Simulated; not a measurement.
# In2Ge4Gd4, PBE: a self-consistent calculation at fixed positions

Program: an electronic-structure code (development build), plane waves with its own PAW datasets. The cell is a known structure type with other elements put in, then strained and with its atoms displaced. It was generated, and needn't be a real material.

## Input

Lengths are in Å, energies in eV and positions fractional. Keys for the starting density, mixing and convergence are left out.

```yaml
crystal:
  lattice:
    - [0.028175, 5.804878, -0.046754]
    - [5.073095, -2.877341, -0.042184]
    - [2.08179, 0.071592, -7.522202]
  atoms:
    - { symbol: In, position: [0.200922, 0.065252, 0.237839] }
    - { symbol: In, position: [0.81489, 0.98973, 0.763103] }
    - { symbol: Ge, position: [0.312323, 0.3052, 0.48611] }
    - { symbol: Ge, position: [0.965919, 0.739709, 0.011643] }
    - { symbol: Ge, position: [0.734059, 0.739864, 0.490058] }
    - { symbol: Ge, position: [0.035865, 0.300268, 0.999423] }
    - { symbol: Gd, position: [0.468981, 0.692002, 0.160545] }
    - { symbol: Gd, position: [0.742228, 0.289948, 0.368664] }
    - { symbol: Gd, position: [0.492856, 0.229476, 0.8348] }
    - { symbol: Gd, position: [0.232559, 0.747384, 0.649501] }
kpoints:
  mp_grid: { grid: [4, 4, 3], shift: [0.0, 0.5, 0.5] }
magnetization:
  spin_polarized: false
scf:
  occupations: { method: fermi_dirac }
  lower_state_search: "off"
hamiltonian:
  pseudopotentials: { kind: paw }
  xc: pbe
basis:
  ecutwfc: 420
```

## Result

- Free energy: -65681.2477 eV per cell, -6568.1248 eV per atom (its zero depends on the PAW datasets)
- Energy extrapolated to zero smearing: -65679.6217 eV per cell
- Valence electrons: 154
- k-points at the start of the run: 24
- Spin: not polarised

Electrons near each atom are the smooth valence density's integral over a sphere (radii in Å: In 1.40, Ge 1.40, Gd 1.40). The spheres may overlap, only waves up to 11 Å⁻¹ are summed, and the values aren't ionic charges.

| Atom | Electrons |
|---|---|
| In 1 | 11.75 |
| In 2 | 11.68 |
| Ge 3 | 13.26 |
| Ge 4 | 13.05 |
| Ge 5 | 13.07 |
| Ge 6 | 13.03 |
| Gd 7 | 15.96 |
| Gd 8 | 15.96 |
| Gd 9 | 15.94 |
| Gd 10 | 15.92 |

Long-wave Fourier components of the smooth valence density, as its integral over the cell times exp(-iG·r), in electrons:

| h k l | d, Å | Re | Im |
|---|---|---|---|
| 0 0 1 | 7.494 | -1.81 | -1.45 |
| 1 0 0 | 5.001 | -2.79 | -2.99 |
| 1 -1 0 | 4.979 | 9.45 | -4.34 |
| 0 1 0 | 4.885 | 3.44 | -2.58 |
| 0 1 1 | 4.742 | 0.35 | 9.99 |
| 1 0 1 | 4.498 | 15.2 | -2.04 |
| 1 -1 -1 | 4.417 | -8.12 | 12.4 |
| 1 -1 1 | 3.922 | -0.43 | -3.88 |
| 1 0 -1 | 3.888 | 13.1 | -5.46 |
| 0 0 2 | 3.747 | 9.28 | 2.07 |
| 0 1 -1 | 3.653 | 4.18 | -7.90 |
| 0 1 2 | 3.479 | 21.3 | 4.08 |
| 1 0 2 | 3.253 | -5.74 | 0.95 |
| 1 -1 -2 | 3.198 | -2.62 | 0.16 |

This state isn't known to be the ground state.
